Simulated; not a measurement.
# Sr2Cu3S2O2, PBE: a self-consistent calculation at fixed positions

Program: an electronic-structure code (development build), plane waves with its own PAW datasets. The cell matches entry 1521705 of the Crystallography Open Database, at 1.016 times its volume per atom.

## Input

Lengths are in Å, energies in eV and positions fractional. Keys for the starting density, mixing and convergence are left out.

```yaml
crystal:
  lattice:
    - [0.0, 3.942256, 0.0]
    - [3.942256, 0.0, 0.0]
    - [1.971128, 1.971128, -9.160466]
  atoms:
    - { symbol: Sr, position: [0.5921, 0.5921, 0.8158] }
    - { symbol: Sr, position: [0.4079, 0.4079, 0.1842] }
    - { symbol: Cu, position: [0.0, 0.0, 0.0] }
    - { symbol: S, position: [0.171, 0.171, 0.658] }
    - { symbol: S, position: [0.829, 0.829, 0.342] }
    - { symbol: Cu, position: [0.25, 0.75, 0.5] }
    - { symbol: Cu, position: [0.75, 0.25, 0.5] }
    - { symbol: O, position: [0.0, 0.5, 0.0] }
    - { symbol: O, position: [0.5, 0.0, 0.0] }
kpoints:
  mp_grid: { grid: [5, 5, 2], shift: [0.0, 0.0, 0.5] }
magnetization:
  spin_polarized: false
scf:
  occupations: { method: fermi_dirac }
  lower_state_search: "off"
hamiltonian:
  pseudopotentials: { kind: paw }
  xc: pbe
basis:
  ecutwfc: 420
```

## Result

- Free energy: -29909.9154 eV per cell, -3323.3239 eV per atom (its zero depends on the PAW datasets)
- Energy extrapolated to zero smearing: -29909.8929 eV per cell
- Valence electrons: 101
- k-points at the start of the run: 15
- Spin: not polarised

Electrons near each atom are the smooth valence density's integral over a sphere (radii in Å: Sr 1.40, Cu 1.40, S 1.32, O 0.95). The spheres may overlap, only waves up to 11 Å⁻¹ are summed, and the values aren't ionic charges.

| Atom | Electrons |
|---|---|
| Sr 1 | 8.12 |
| Sr 2 | 8.12 |
| Cu 3 | 19.00 |
| S 4 | 5.43 |
| S 5 | 5.43 |
| Cu 6 | 18.53 |
| Cu 7 | 18.53 |
| O 8 | 5.67 |
| O 9 | 5.67 |

Long-wave Fourier components of the smooth valence density, as its integral over the cell times exp(-iG·r), in electrons:

| h k l | d, Å | Re | Im |
|---|---|---|---|
| 0 0 1 | 9.161 | -5.47 | 0.00 |
| 0 0 2 | 4.580 | 48.3 | 0.00 |
| 0 1 0 | 3.854 | 9.39 | 0.00 |
| 0 1 1 | 3.854 | 9.39 | 0.00 |
| 1 0 0 | 3.854 | 9.39 | 0.00 |
| 1 0 1 | 3.854 | 9.39 | 0.00 |
| 0 1 2 | 3.312 | 10.6 | 0.00 |
| 0 1 -1 | 3.312 | 10.6 | 0.00 |
| 1 0 2 | 3.312 | 10.6 | 0.00 |
| 1 0 -1 | 3.312 | 10.6 | 0.00 |
| 0 0 3 | 3.054 | -9.25 | 0.00 |
| 1 1 1 | 2.788 | -9.67 | 0.00 |
| 1 -1 0 | 2.788 | -9.67 | 0.00 |
| 0 1 3 | 2.684 | 24.0 | 0.00 |

This state isn't known to be the ground state.
